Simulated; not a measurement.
# Br6IrRb2, PBE: a self-consistent calculation at fixed positions

Program: an electronic-structure code (development build), plane waves with its own PAW datasets. The cell is a known structure type with other elements put in, then strained and with its atoms displaced. It was generated, and needn't be a real material.

## Input

Lengths are in Å, energies in eV and positions fractional. Keys for the starting density, mixing and convergence are left out.

```yaml
crystal:
  lattice:
    - [0.087967, 5.14838, 5.257561]
    - [5.268546, 0.065463, 5.280065]
    - [5.33721, 5.239548, -0.003201]
  atoms:
    - { symbol: Br, position: [0.805512, 0.216457, 0.20496] }
    - { symbol: Br, position: [0.226136, 0.790677, 0.185843] }
    - { symbol: Br, position: [0.200035, 0.804494, 0.790286] }
    - { symbol: Br, position: [0.794112, 0.19684, 0.800302] }
    - { symbol: Br, position: [0.195953, 0.20792, 0.783018] }
    - { symbol: Br, position: [0.794031, 0.801032, 0.218725] }
    - { symbol: Ir, position: [0.016945, 0.001508, 0.998088] }
    - { symbol: Rb, position: [0.251424, 0.233792, 0.25369] }
    - { symbol: Rb, position: [0.743752, 0.747785, 0.764646] }
kpoints:
  mp_grid: { grid: [3, 3, 3], shift: [0.0, 0.0, 0.5] }
magnetization:
  spin_polarized: false
scf:
  occupations: { method: fermi_dirac }
  lower_state_search: "off"
hamiltonian:
  pseudopotentials: { kind: paw }
  xc: pbe
basis:
  ecutwfc: 420
```

## Result

- Free energy: -35169.0196 eV per cell, -3907.6688 eV per atom (its zero depends on the PAW datasets)
- Energy extrapolated to zero smearing: -35168.8938 eV per cell
- Valence electrons: 77
- k-points at the start of the run: 14
- Spin: not polarised

Electrons near each atom are the smooth valence density's integral over a sphere (radii in Å: Br 1.40, Ir 1.40, Rb 1.40). The spheres may overlap, only waves up to 11 Å⁻¹ are summed, and the values aren't ionic charges.

| Atom | Electrons |
|---|---|
| Br 1 | 6.44 |
| Br 2 | 6.77 |
| Br 3 | 6.59 |
| Br 4 | 6.51 |
| Br 5 | 6.81 |
| Br 6 | 6.42 |
| Ir 7 | 17.92 |
| Rb 8 | 7.44 |
| Rb 9 | 7.44 |

Long-wave Fourier components of the smooth valence density, as its integral over the cell times exp(-iG·r), in electrons:

| h k l | d, Å | Re | Im |
|---|---|---|---|
| 0 0 1 | 6.102 | 24.4 | 0.34 |
| 1 1 1 | 6.096 | 23.7 | -1.58 |
| 0 1 0 | 5.994 | 24.7 | -0.28 |
| 1 0 0 | 5.960 | 23.5 | -1.57 |
| 1 1 0 | 5.270 | 12.9 | -3.76 |
| 0 1 1 | 5.257 | 12.6 | 1.00 |
| 1 0 1 | 5.159 | 12.7 | -0.34 |
| 1 1 2 | 3.739 | 16.4 | -1.62 |
| 1 2 1 | 3.729 | 16.8 | 1.03 |
| 1 0 -1 | 3.715 | 16.3 | -1.48 |
| 0 1 -1 | 3.696 | 16.6 | 0.52 |
| 2 1 1 | 3.678 | 16.5 | -2.66 |
| 1 -1 0 | 3.628 | 16.3 | -0.72 |
| 1 2 2 | 3.194 | 12.4 | -0.41 |

This state isn't known to be the ground state.
